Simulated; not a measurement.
# Cr3S4Se, PBE with spin-orbit coupling: a self-consistent calculation at fixed positions

Program: an electronic-structure code (development build), plane waves with its own PAW datasets. The cell is a crystal's, with a point defect. It was generated, and needn't be a real material.

## Input

Lengths are in Å, energies in eV and positions fractional. Keys for the starting density, mixing and convergence are left out.

```yaml
crystal:
  lattice:
    - [-0.012974, 3.745227, 0.014182]
    - [6.11476, -0.02155, 0.016659]
    - [-2.921918, 1.859522, -6.133696]
  atoms:
    - { symbol: Cr, position: [0.021562, 0.013852, 0.011556], spin: 3, spin_axis: [-0.6342, -0.7424, 0.21595] }
    - { symbol: Cr, position: [0.29827, 0.687621, 0.453217], spin: 3, spin_axis: [-0.6342, -0.7424, 0.21595] }
    - { symbol: Cr, position: [0.731024, 0.226365, 0.50211], spin: 3, spin_axis: [-0.6342, -0.7424, 0.21595] }
    - { symbol: S, position: [0.38421, 0.007854, 0.268455] }
    - { symbol: S, position: [0.621203, 0.979999, 0.730648] }
    - { symbol: S, position: [0.882244, 0.465817, 0.22723] }
    - { symbol: S, position: [0.132451, 0.579968, 0.772887] }
    - { symbol: Se, position: [0.549556, 0.401586, 0.931039] }
kpoints:
  mp_grid: { grid: [5, 3, 3], shift: [0.0, 0.0, 0.0] }
magnetization:
  noncollinear: true
  spin_orbit: true
scf:
  occupations: { method: gaussian, width: 0.0969 }
hamiltonian:
  pseudopotentials: { kind: paw_fr }
  xc: pbe
basis:
  ecutwfc: 420
```

## Result

- Free energy: -19211.1391 eV per cell, -2401.3924 eV per atom (its zero depends on the PAW datasets)
- Energy extrapolated to zero smearing: -19211.1272 eV per cell
- Valence electrons: 82
- k-points at the start of the run: 45
- Spin: spinor wavefunctions
- Total spin moment of the cell: about (2.0, 0.1, -2.8) μB

Electrons near each atom are the smooth valence density's integral over a sphere (radii in Å: Cr 1.40, S 1.32, Se 1.40). The spheres may overlap, only waves up to 11 Å⁻¹ are summed, and the values aren't ionic charges. The spin moments are the program's own, under a smooth weight round each atom that overlaps its neighbours', so an atom can show some of a neighbour's spin and they needn't add up to the total.

| Atom | Electrons | Spin moment (x, y, z), μB |
|---|---|---|
| Cr 1 | 13.12 | 1.96, 0.02, -2.33 |
| Cr 2 | 13.10 | -2.18, -0.02, 2.06 |
| Cr 3 | 13.10 | 2.07, 0.05, -2.27 |
| S 4 | 5.40 | 0.03, 0.00, -0.03 |
| S 5 | 5.39 | 0.00, 0.00, -0.01 |
| S 6 | 5.42 | -0.02, 0.00, 0.02 |
| S 7 | 5.32 | -0.03, 0.00, 0.04 |
| Se 8 | 15.01 | -0.05, 0.00, 0.06 |

Long-wave Fourier components of the smooth valence density, as its integral over the cell times exp(-iG·r), in electrons:

| h k l | d, Å | Re | Im |
|---|---|---|---|
| 0 0 1 | 6.133 | 1.26 | 1.58 |
| 0 1 0 | 5.516 | -1.51 | -8.30 |
| 0 1 -1 | 5.428 | -0.63 | -3.07 |
| 1 0 0 | 3.590 | -5.69 | 2.49 |
| 1 0 1 | 3.574 | 0.95 | -3.71 |
| 0 1 1 | 3.431 | 4.93 | -9.13 |
| 0 1 -2 | 3.367 | 2.52 | 2.31 |
| 1 -1 1 | 3.203 | 31.4 | -10.9 |
| 1 1 0 | 3.184 | 32.3 | 5.00 |
| 0 0 2 | 3.066 | 23.3 | 12.0 |
| 0 2 -1 | 3.057 | 31.9 | 15.2 |
| 1 -1 0 | 2.860 | -8.27 | -3.06 |
| 1 1 1 | 2.830 | -7.58 | -0.41 |
| 1 1 -1 | 2.821 | 8.86 | -4.09 |

This state isn't known to be the ground state.
